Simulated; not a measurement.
# Ni2Ta2, PBE: a self-consistent calculation at fixed positions

Program: an electronic-structure code (development build), plane waves with its own PAW datasets. The cell is a known structure type with other elements put in, at an estimated volume. It was generated, and needn't be a real material.

## Input

Lengths are in Å, energies in eV and positions fractional. Keys for the starting density, mixing and convergence are left out.

```yaml
crystal:
  lattice:
    - [3.881248, 0.0, 0.0]
    - [0.0, 3.881248, 0.0]
    - [0.0, 0.0, 2.887943]
  atoms:
    - { symbol: Ni, position: [0.0, 0.5, 0.5] }
    - { symbol: Ni, position: [0.5, 0.0, 0.5] }
    - { symbol: Ta, position: [0.0, 0.0, 0.0] }
    - { symbol: Ta, position: [0.5, 0.5, 0.0] }
kpoints:
  mp_grid: { grid: [5, 5, 6], shift: [0.5, 0.5, 0.0] }
magnetization:
  spin_polarized: false
scf:
  occupations: { method: fermi_dirac }
  lower_state_search: "off"
hamiltonian:
  pseudopotentials: { kind: paw }
  xc: pbe
basis:
  ecutwfc: 420
```

## Result

- Free energy: -31540.3374 eV per cell, -7885.0843 eV per atom (its zero depends on the PAW datasets)
- Energy extrapolated to zero smearing: -31540.2826 eV per cell
- Valence electrons: 62
- k-points at the start of the run: 24
- Spin: not polarised

Electrons near each atom are the smooth valence density's integral over a sphere (radii in Å: Ni 1.38, Ta 1.40). The spheres may overlap, only waves up to 11 Å⁻¹ are summed, and the values aren't ionic charges.

| Atom | Electrons |
|---|---|
| Ni 1 | 18.97 |
| Ni 2 | 18.97 |
| Ta 3 | 12.18 |
| Ta 4 | 12.18 |

Long-wave Fourier components of the smooth valence density, as the integral over the cell of the density times exp(-iG·r), in electrons:

| h k l | d, Å | Re | Im |
|---|---|---|---|
| 0 0 1 | 2.888 | -14.0 | 0.00 |
| 1 1 0 | 2.744 | -14.2 | 0.00 |
| 1 -1 0 | 2.744 | -14.2 | 0.00 |
| 1 1 1 | 1.989 | 27.6 | 0.00 |
| 1 1 -1 | 1.989 | 27.6 | 0.00 |
| 1 -1 1 | 1.989 | 27.6 | 0.00 |
| 1 -1 -1 | 1.989 | 27.6 | 0.00 |
| 0 2 0 | 1.941 | 26.8 | 0.00 |
| 2 0 0 | 1.941 | 26.8 | 0.00 |
| 0 2 1 | 1.611 | -12.9 | 0.00 |
| 0 2 -1 | 1.611 | -12.9 | 0.00 |
| 2 0 1 | 1.611 | -12.9 | 0.00 |
| 2 0 -1 | 1.611 | -12.9 | 0.00 |
| 0 0 2 | 1.444 | 17.5 | 0.00 |

This state isn't known to be the ground state. Spin polarisation was switched off, and a magnetic state may lie much lower.
